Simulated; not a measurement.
# Se6Lu2, r2SCAN: a self-consistent calculation at fixed positions

Program: an electronic-structure code (development build), plane waves with its own PAW datasets. The cell is a known structure type with other elements put in, at an estimated volume. It was generated, and needn't be a real material.

## Input

Lengths are in Å, energies in eV and positions fractional. Keys for the starting density, mixing and convergence are left out.

```yaml
crystal:
  lattice:
    - [4.021629, 0.0, 0.0]
    - [2.010815, -11.94876, 0.0]
    - [0.0, 0.0, -4.025322]
  atoms:
    - { symbol: Se, position: [0.21162, 0.40856, 0.75] }
    - { symbol: Se, position: [0.62018, 0.59144, 0.25] }
    - { symbol: Se, position: [0.99251, 0.85998, 0.25] }
    - { symbol: Se, position: [0.85249, 0.14002, 0.75] }
    - { symbol: Lu, position: [0.0891, 0.6618, 0.75] }
    - { symbol: Lu, position: [0.7509, 0.3382, 0.25] }
    - { symbol: Se, position: [0.35113, 0.14054, 0.25] }
    - { symbol: Se, position: [0.49167, 0.85946, 0.75] }
kpoints:
  mp_grid: { grid: [5, 2, 5], shift: [0.5, 0.0, 0.5] }
magnetization:
  spin_polarized: false
scf:
  occupations: { method: fermi_dirac }
  lower_state_search: "off"
hamiltonian:
  pseudopotentials: { kind: paw }
  xc: r2scan
basis:
  ecutwfc: 500
```

## Result

- Free energy: -62365.7045 eV per cell, -7795.7131 eV per atom (its zero depends on the PAW datasets)
- Energy extrapolated to zero smearing: -62365.6616 eV per cell
- Valence electrons: 146
- k-points at the start of the run: 18
- Spin: not polarised

Electrons near each atom are the smooth valence density's integral over a sphere (radii in Å: Se 1.40, Lu 1.40). The spheres may overlap, only waves up to 11 Å⁻¹ are summed, and the values aren't ionic charges.

| Atom | Electrons |
|---|---|
| Se 1 | 15.11 |
| Se 2 | 15.11 |
| Se 3 | 14.76 |
| Se 4 | 14.76 |
| Lu 5 | 22.67 |
| Lu 6 | 22.67 |
| Se 7 | 14.77 |
| Se 8 | 14.77 |

Long-wave Fourier components of the smooth valence density, as its integral over the cell times exp(-iG·r), in electrons:

| h k l | d, Å | Re | Im |
|---|---|---|---|
| 0 1 0 | 11.949 | -12.1 | 0.00 |
| 0 2 0 | 5.974 | -18.8 | 0.00 |
| 0 3 0 | 3.983 | -1.11 | 0.00 |
| 1 0 0 | 3.966 | 10.5 | 5.41 |
| 1 1 0 | 3.966 | 10.5 | 5.41 |
| 0 1 1 | 3.815 | -19.2 | 0.00 |
| 0 1 -1 | 3.815 | 19.2 | 0.00 |
| 1 2 0 | 3.590 | -16.8 | -8.72 |
| 1 -1 0 | 3.590 | -16.8 | -8.72 |
| 0 2 1 | 3.338 | 11.1 | 0.00 |
| 0 2 -1 | 3.338 | -11.1 | 0.00 |
| 1 3 0 | 3.077 | -1.80 | -1.54 |
| 1 -2 0 | 3.077 | -1.80 | -1.54 |
| 0 4 0 | 2.987 | -74.5 | 0.00 |

This state isn't known to be the ground state.
